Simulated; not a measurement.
# SeB6, Hartree-Fock: a self-consistent calculation at fixed positions

Program: an electronic-structure code (development build), plane waves with its own PAW datasets. The cell is a known structure type with other elements put in, at an estimated volume. It was generated, and needn't be a real material.

## Input

Lengths are in Å, energies in eV and positions fractional. Keys for the starting density, mixing and convergence are left out.

```yaml
crystal:
  lattice:
    - [3.983452, 0.0, 0.0]
    - [0.0, 3.983452, 0.0]
    - [0.0, 0.0, 3.983452]
  atoms:
    - { symbol: Se, position: [0.0, 0.0, 0.0] }
    - { symbol: B, position: [0.5, 0.5, 0.207] }
    - { symbol: B, position: [0.5, 0.5, 0.793] }
    - { symbol: B, position: [0.207, 0.5, 0.5] }
    - { symbol: B, position: [0.793, 0.5, 0.5] }
    - { symbol: B, position: [0.5, 0.207, 0.5] }
    - { symbol: B, position: [0.5, 0.793, 0.5] }
kpoints:
  mp_grid: { grid: [3, 3, 3], shift: [0, 0, 0] }
magnetization:
  spin_polarized: false
scf:
  occupations: { method: methfessel_paxton, width: 0.0465 }
hamiltonian:
  pseudopotentials: { kind: paw }
  xc: hf
basis:
  ecutwfc: 420
```

## Result

The hybrid ran on the mesh above. Its free energy and density were then corrected to a 5×5×5 mesh, by adding the change that a PBE run showed between the two meshes.

- Free energy: -6330.5251 eV per cell, -904.3607 eV per atom (its zero depends on the PAW datasets)
- Valence electrons: 34
- k-points at the start of the run: 4
- Spin: not polarised

Electrons near each atom are the smooth valence density's integral over a sphere (radii in Å: Se 1.40, B 1.15). The spheres may overlap, only waves up to 11 Å⁻¹ are summed, and the values aren't ionic charges.

| Atom | Electrons |
|---|---|
| Se 1 | 14.36 |
| B 2 | 3.94 |
| B 3 | 3.94 |
| B 4 | 3.94 |
| B 5 | 3.94 |
| B 6 | 3.94 |
| B 7 | 3.94 |

Long-wave Fourier components of the smooth valence density, as its integral over the cell times exp(-iG·r), in electrons:

| h k l | d, Å | Re | Im |
|---|---|---|---|
| 0 0 1 | 3.983 | 5.51 | 0.00 |
| 0 1 0 | 3.983 | 5.51 | 0.00 |
| 1 0 0 | 3.983 | 5.51 | 0.00 |
| 0 1 1 | 2.817 | 11.5 | 0.00 |
| 0 1 -1 | 2.817 | 11.5 | 0.00 |
| 1 0 1 | 2.817 | 11.5 | 0.00 |
| 1 0 -1 | 2.817 | 11.5 | 0.00 |
| 1 1 0 | 2.817 | 11.5 | 0.00 |
| 1 -1 0 | 2.817 | 11.5 | 0.00 |
| 1 1 1 | 2.300 | 10.2 | 0.00 |
| 1 1 -1 | 2.300 | 10.2 | 0.00 |
| 1 -1 1 | 2.300 | 10.2 | 0.00 |
| 1 -1 -1 | 2.300 | 10.2 | 0.00 |
| 0 0 2 | 1.992 | 9.07 | 0.00 |

A later search on this cell and these settings reached a lower state, so the state above isn't the ground state.
